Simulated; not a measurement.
# Ge2Zn2O8, r2SCAN: a self-consistent calculation at fixed positions

Program: an electronic-structure code (development build), plane waves with its own PAW datasets. The cell is a known structure type with other elements put in, at an estimated volume. It was generated, and needn't be a real material.

## Input

Lengths are in Å, energies in eV and positions fractional. Keys for the starting density, mixing and convergence are left out.

```yaml
crystal:
  lattice:
    - [0.0, 4.964024, 0.0]
    - [4.964024, 0.0, 0.0]
    - [2.482012, 2.482012, -5.389567]
  atoms:
    - { symbol: Ge, position: [0.375, 0.125, 0.75] }
    - { symbol: Ge, position: [0.625, 0.875, 0.25] }
    - { symbol: Zn, position: [0.875, 0.625, 0.75] }
    - { symbol: Zn, position: [0.125, 0.375, 0.25] }
    - { symbol: O, position: [0.1331, 0.2821, 0.9158] }
    - { symbol: O, position: [0.7821, 0.9511, 0.4158] }
    - { symbol: O, position: [0.4511, 0.8021, 0.9158] }
    - { symbol: O, position: [0.3021, 0.6331, 0.4158] }
    - { symbol: O, position: [0.8669, 0.7179, 0.0842] }
    - { symbol: O, position: [0.2179, 0.0489, 0.5842] }
    - { symbol: O, position: [0.5489, 0.1979, 0.0842] }
    - { symbol: O, position: [0.6979, 0.3669, 0.5842] }
kpoints:
  mp_grid: { grid: [4, 4, 4], shift: [0.0, 0.0, 0.0] }
magnetization:
  spin_polarized: false
scf:
  occupations: { method: fermi_dirac }
  lower_state_search: "off"
hamiltonian:
  pseudopotentials: { kind: paw }
  xc: r2scan
basis:
  ecutwfc: 500
```

## Result

- Free energy: -19793.9172 eV per cell, -1649.4931 eV per atom (its zero depends on the PAW datasets)
- Energy extrapolated to zero smearing: -19793.6949 eV per cell
- Valence electrons: 100
- k-points at the start of the run: 14
- Spin: not polarised

Electrons near each atom are the smooth valence density's integral over a sphere (radii in Å: Ge 1.40, Zn 1.40, O 0.95). The spheres may overlap, only waves up to 11 Å⁻¹ are summed, and the values aren't ionic charges.

| Atom | Electrons |
|---|---|
| Ge 1 | 15.93 |
| Ge 2 | 15.93 |
| Zn 3 | 10.81 |
| Zn 4 | 10.81 |
| O 5 | 5.68 |
| O 6 | 5.68 |
| O 7 | 5.68 |
| O 8 | 5.68 |
| O 9 | 5.68 |
| O 10 | 5.68 |
| O 11 | 5.68 |
| O 12 | 5.68 |

Long-wave Fourier components of the smooth valence density, as its integral over the cell times exp(-iG·r), in electrons:

| h k l | d, Å | Re | Im |
|---|---|---|---|
| 0 1 0 | 4.509 | 6.34 | 0.00 |
| 0 1 1 | 4.509 | 6.34 | 0.00 |
| 1 0 0 | 4.509 | -6.34 | 0.00 |
| 1 0 1 | 4.509 | 6.34 | 0.00 |
| 1 1 0 | 2.941 | -35.8 | 0.00 |
| 1 1 2 | 2.941 | 35.8 | 0.00 |
| 1 -1 1 | 2.941 | 35.8 | 0.00 |
| 1 -1 -1 | 2.941 | -35.8 | 0.00 |
| 0 1 2 | 2.911 | -7.56 | 0.00 |
| 0 1 -1 | 2.911 | -7.56 | 0.00 |
| 1 0 2 | 2.911 | 7.56 | 0.00 |
| 1 0 -1 | 2.911 | -7.56 | 0.00 |
| 0 0 2 | 2.695 | -17.5 | 0.00 |
| 0 2 1 | 2.482 | 10.5 | 0.00 |

This state isn't known to be the ground state.
